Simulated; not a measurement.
# Ni3Se2Pb2, PBE: a self-consistent calculation at fixed positions

Program: an electronic-structure code (development build), plane waves with its own PAW datasets. The cell matches entry 8104159 of the Crystallography Open Database, at 1.004 times its volume per atom.

## Input

Lengths are in Å, energies in eV and positions fractional. Keys for the starting density, mixing and convergence are left out.

```yaml
crystal:
  lattice:
    - [2.812068, 4.87064, 0.0]
    - [-2.812068, 4.87064, 0.0]
    - [0.0, -3.247094, 4.768305]
  atoms:
    - { symbol: Ni, position: [0.0, 0.0, 0.5] }
    - { symbol: Ni, position: [0.5, 0.0, 0.5] }
    - { symbol: Ni, position: [0.0, 0.5, 0.5] }
    - { symbol: Se, position: [0.2809, 0.2809, 0.8427] }
    - { symbol: Se, position: [0.7191, 0.7191, 0.1573] }
    - { symbol: Pb, position: [0.5, 0.5, 0.5] }
    - { symbol: Pb, position: [0.0, 0.0, 0.0] }
kpoints:
  mp_grid: { grid: [4, 4, 4], shift: [0.0, 0.0, 0.5] }
magnetization:
  spin_polarized: false
scf:
  occupations: { method: fermi_dirac }
  lower_state_search: "off"
hamiltonian:
  pseudopotentials: { kind: paw }
  xc: pbe
basis:
  ecutwfc: 420
```

## Result

- Free energy: -52271.8522 eV per cell, -7467.4075 eV per atom (its zero depends on the PAW datasets)
- Energy extrapolated to zero smearing: -52271.7929 eV per cell
- Valence electrons: 114
- k-points at the start of the run: 10
- Spin: not polarised

Electrons near each atom are the smooth valence density's integral over a sphere (radii in Å: Ni 1.38, Se 1.40, Pb 1.40). The spheres may overlap, only waves up to 11 Å⁻¹ are summed, and the values aren't ionic charges.

| Atom | Electrons |
|---|---|
| Ni 1 | 17.74 |
| Ni 2 | 17.74 |
| Ni 3 | 17.74 |
| Se 4 | 15.21 |
| Se 5 | 15.21 |
| Pb 6 | 12.00 |
| Pb 7 | 11.93 |

Long-wave Fourier components of the smooth valence density, as its integral over the cell times exp(-iG·r), in electrons:

| h k l | d, Å | Re | Im |
|---|---|---|---|
| 0 0 1 | 4.768 | -33.1 | 0.00 |
| 0 1 0 | 4.611 | 10.7 | 0.00 |
| 1 0 0 | 4.611 | 10.7 | 0.00 |
| 1 1 -1 | 4.611 | 10.7 | 0.00 |
| 0 1 -1 | 4.026 | -19.6 | 0.00 |
| 1 0 -1 | 4.026 | -19.6 | 0.00 |
| 1 1 0 | 4.026 | -19.6 | 0.00 |
| 0 1 1 | 2.883 | 16.0 | 0.00 |
| 1 0 1 | 2.883 | 16.0 | 0.00 |
| 1 1 -2 | 2.883 | 16.0 | 0.00 |
| 1 -1 0 | 2.812 | 21.5 | 0.00 |
| 1 2 -1 | 2.812 | 21.5 | 0.00 |
| 2 1 -1 | 2.812 | 21.5 | 0.00 |
| 0 1 -2 | 2.467 | -3.48 | 0.00 |

This state isn't known to be the ground state.
